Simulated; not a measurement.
# H2Al2Sr, a composed functional: a self-consistent calculation at fixed positions

Program: an electronic-structure code (development build), plane waves with its own PAW datasets. The cell matches entry 1521079 of the Crystallography Open Database, at 1.042 times its volume per atom.

## Input

Lengths are in Å, energies in eV and positions fractional. Keys for the starting density, mixing and convergence are left out.

```yaml
crystal:
  lattice:
    - [2.293571, 3.972577, 0.0]
    - [-2.293571, 3.972577, 0.0]
    - [0.0, 0.0, 4.785922]
  atoms:
    - { symbol: H, position: [0.3333, 0.3334, 0.0976] }
    - { symbol: H, position: [0.6667, 0.6666, 0.9024] }
    - { symbol: Al, position: [0.3333, 0.3334, 0.4589] }
    - { symbol: Al, position: [0.6667, 0.6666, 0.5411] }
    - { symbol: Sr, position: [0.0, 0.0, 0.0] }
kpoints:
  mp_grid: { grid: [3, 3, 2], shift: [0, 0, 0] }
magnetization:
  spin_polarized: false
scf:
  occupations: { method: fermi_dirac }
hamiltonian:
  pseudopotentials: { kind: paw }
  xc:
    exchange: pbe
    correlation: pbe
    exx: { coeff: 0.449, omega: 0.108 }
basis:
  ecutwfc: 420
```

## Result

The hybrid ran on the mesh above. Its free energy and density were then corrected to a 5×5×4 mesh, by adding the change that a PBE run showed between the two meshes.

- Free energy: -4658.9542 eV per cell, -931.7908 eV per atom (its zero depends on the PAW datasets)
- Valence electrons: 18
- k-points at the start of the run: 8
- Spin: not polarised

Electrons near each atom are the smooth valence density's integral over a sphere (radii in Å: H 0.66, Al 1.40, Sr 1.40). The spheres may overlap, only waves up to 11 Å⁻¹ are summed, and the values aren't ionic charges.

| Atom | Electrons |
|---|---|
| H 1 | 0.67 |
| H 2 | 0.67 |
| Al 3 | 2.16 |
| Al 4 | 2.16 |
| Sr 5 | 7.95 |

Long-wave Fourier components of the smooth valence density, as its integral over the cell times exp(-iG·r), in electrons:

| h k l | d, Å | Re | Im |
|---|---|---|---|
| 0 0 1 | 4.786 | 5.10 | 0.00 |
| 0 1 0 | 3.973 | 3.97 | 0.00 |
| 1 0 0 | 3.973 | 3.97 | 0.00 |
| 1 1 0 | 3.973 | 3.97 | 0.00 |
| 0 1 1 | 3.057 | 3.56 | 0.00 |
| 0 1 -1 | 3.057 | 5.65 | 0.00 |
| 1 0 1 | 3.057 | 3.56 | 0.00 |
| 1 0 -1 | 3.057 | 5.65 | 0.00 |
| 1 1 1 | 3.057 | 5.65 | 0.00 |
| 1 1 -1 | 3.057 | 3.56 | 0.00 |
| 0 0 2 | 2.393 | 4.12 | 0.00 |
| 1 2 0 | 2.294 | 4.06 | 0.00 |
| 1 -1 0 | 2.294 | 4.06 | 0.00 |
| 2 1 0 | 2.294 | 4.06 | 0.00 |

This state isn't known to be the ground state.
